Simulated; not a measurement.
# Er3DyMg4, r2SCAN: a self-consistent calculation at fixed positions

Program: an electronic-structure code (development build), plane waves with its own PAW datasets. The cell is a crystal's, with a point defect. It was generated, and needn't be a real material.

## Input

Lengths are in Å, energies in eV and positions fractional. Keys for the starting density, mixing and convergence are left out.

```yaml
crystal:
  lattice:
    - [3.51382, -0.230016, -3.798432]
    - [-0.277938, 7.963985, 0.182095]
    - [3.792174, -0.047921, 4.076787]
  atoms:
    - { symbol: Er, position: [0.018863, 0.997107, 0.003668] }
    - { symbol: Er, position: [0.018987, 0.497018, 0.996119] }
    - { symbol: Er, position: [0.503515, 0.993997, 0.505364] }
    - { symbol: Dy, position: [0.46517, 0.490956, 0.485107] }
    - { symbol: Mg, position: [0.990303, 0.232441, 0.492021] }
    - { symbol: Mg, position: [0.995828, 0.737572, 0.524673] }
    - { symbol: Mg, position: [0.498578, 0.247975, 0.009479] }
    - { symbol: Mg, position: [0.482539, 0.740105, 0.981134] }
kpoints:
  mp_grid: { grid: [4, 3, 3], shift: [0.5, 0.5, 0.0] }
magnetization:
  spin_polarized: false
scf:
  occupations: { method: fermi_dirac }
  lower_state_search: standard
hamiltonian:
  pseudopotentials: { kind: paw }
  xc: r2scan
basis:
  ecutwfc: 500
```

## Result

- Free energy: -54609.4481 eV per cell, -6826.1810 eV per atom (its zero depends on the PAW datasets)
- Energy extrapolated to zero smearing: -54608.7053 eV per cell
- Valence electrons: 126
- k-points at the start of the run: 18
- Spin: not polarised

Electrons near each atom are the smooth valence density's integral over a sphere (radii in Å: Er 1.40, Dy 1.40, Mg 1.40). The spheres may overlap, only waves up to 11 Å⁻¹ are summed, and the values aren't ionic charges.

| Atom | Electrons |
|---|---|
| Er 1 | 19.91 |
| Er 2 | 19.93 |
| Er 3 | 19.91 |
| Dy 4 | 17.79 |
| Mg 5 | 8.92 |
| Mg 6 | 8.90 |
| Mg 7 | 8.91 |
| Mg 8 | 8.92 |

Long-wave Fourier components of the smooth valence density, as its integral over the cell times exp(-iG·r), in electrons:

| h k l | d, Å | Re | Im |
|---|---|---|---|
| 0 1 0 | 7.940 | 1.86 | -0.28 |
| 0 0 1 | 5.551 | 2.13 | 0.51 |
| 1 0 0 | 5.146 | 2.18 | -7.92 |
| 0 1 -1 | 4.598 | 0.54 | -0.81 |
| 0 1 1 | 4.503 | -6.05 | 1.24 |
| 1 -1 0 | 4.499 | -2.62 | 3.64 |
| 1 1 0 | 4.158 | -0.81 | 4.08 |
| 0 2 0 | 3.970 | 33.7 | 0.00 |
| 1 0 -1 | 3.926 | 33.1 | -3.97 |
| 1 0 1 | 3.638 | 31.2 | -1.58 |
| 1 -1 -1 | 3.591 | 1.53 | -0.61 |
| 1 1 -1 | 3.451 | 3.07 | -0.79 |
| 1 -1 1 | 3.406 | 2.08 | -5.87 |
| 1 -2 0 | 3.283 | 1.89 | -2.73 |

This state isn't known to be the ground state.
